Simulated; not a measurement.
# CdGa2B4, r2SCAN: a self-consistent calculation at fixed positions

Program: an electronic-structure code (development build), plane waves with its own PAW datasets. The cell is a known structure type with other elements put in, at an estimated volume. It was generated, and needn't be a real material.

## Input

Lengths are in Å, energies in eV and positions fractional. Keys for the starting density, mixing and convergence are left out.

```yaml
crystal:
  lattice:
    - [0.0, 4.585289, 0.0]
    - [4.585289, 0.0, 0.0]
    - [2.292644, 2.292644, -4.443809]
  atoms:
    - { symbol: Cd, position: [0.0, 0.0, 0.0] }
    - { symbol: Ga, position: [0.75, 0.25, 0.5] }
    - { symbol: Ga, position: [0.5, 0.5, 0.0] }
    - { symbol: B, position: [0.395, 0.405, 0.73] }
    - { symbol: B, position: [0.595, 0.125, 0.27] }
    - { symbol: B, position: [0.875, 0.865, 0.73] }
    - { symbol: B, position: [0.135, 0.605, 0.27] }
kpoints:
  mp_grid: { grid: [5, 5, 4], shift: [0.0, 0.0, 0.5] }
magnetization:
  spin_polarized: false
scf:
  occupations: { method: fermi_dirac }
  lower_state_search: "off"
hamiltonian:
  pseudopotentials: { kind: paw }
  xc: r2scan
basis:
  ecutwfc: 500
```

## Result

- Free energy: -16461.5584 eV per cell, -2351.6512 eV per atom (its zero depends on the PAW datasets)
- Energy extrapolated to zero smearing: -16461.5107 eV per cell
- Valence electrons: 58
- k-points at the start of the run: 50
- Spin: not polarised

Electrons near each atom are the smooth valence density's integral over a sphere (radii in Å: Cd 1.40, Ga 1.40, B 1.15). The spheres may overlap, only waves up to 11 Å⁻¹ are summed, and the values aren't ionic charges.

| Atom | Electrons |
|---|---|
| Cd 1 | 19.38 |
| Ga 2 | 13.11 |
| Ga 3 | 13.11 |
| B 4 | 2.78 |
| B 5 | 2.78 |
| B 6 | 2.78 |
| B 7 | 2.78 |

Long-wave Fourier components of the smooth valence density, as its integral over the cell times exp(-iG·r), in electrons:

| h k l | d, Å | Re | Im |
|---|---|---|---|
| 0 0 1 | 4.444 | 15.3 | 0.00 |
| 0 1 0 | 4.075 | 4.81 | -10.3 |
| 0 1 1 | 4.075 | 4.81 | 10.4 |
| 1 0 0 | 4.075 | 4.81 | 10.3 |
| 1 0 1 | 4.075 | 4.81 | -10.4 |
| 1 1 1 | 3.242 | 14.2 | 0.00 |
| 1 -1 0 | 3.242 | 14.1 | 0.00 |
| 1 1 0 | 2.619 | 28.9 | 4.06 |
| 1 1 2 | 2.619 | 28.9 | -4.09 |
| 1 -1 1 | 2.619 | 28.9 | 4.08 |
| 1 -1 -1 | 2.619 | 28.9 | -4.07 |
| 0 1 2 | 2.488 | 3.72 | -8.28 |
| 0 1 -1 | 2.488 | 3.72 | 8.28 |
| 1 0 2 | 2.488 | 3.72 | 8.28 |

This state isn't known to be the ground state.
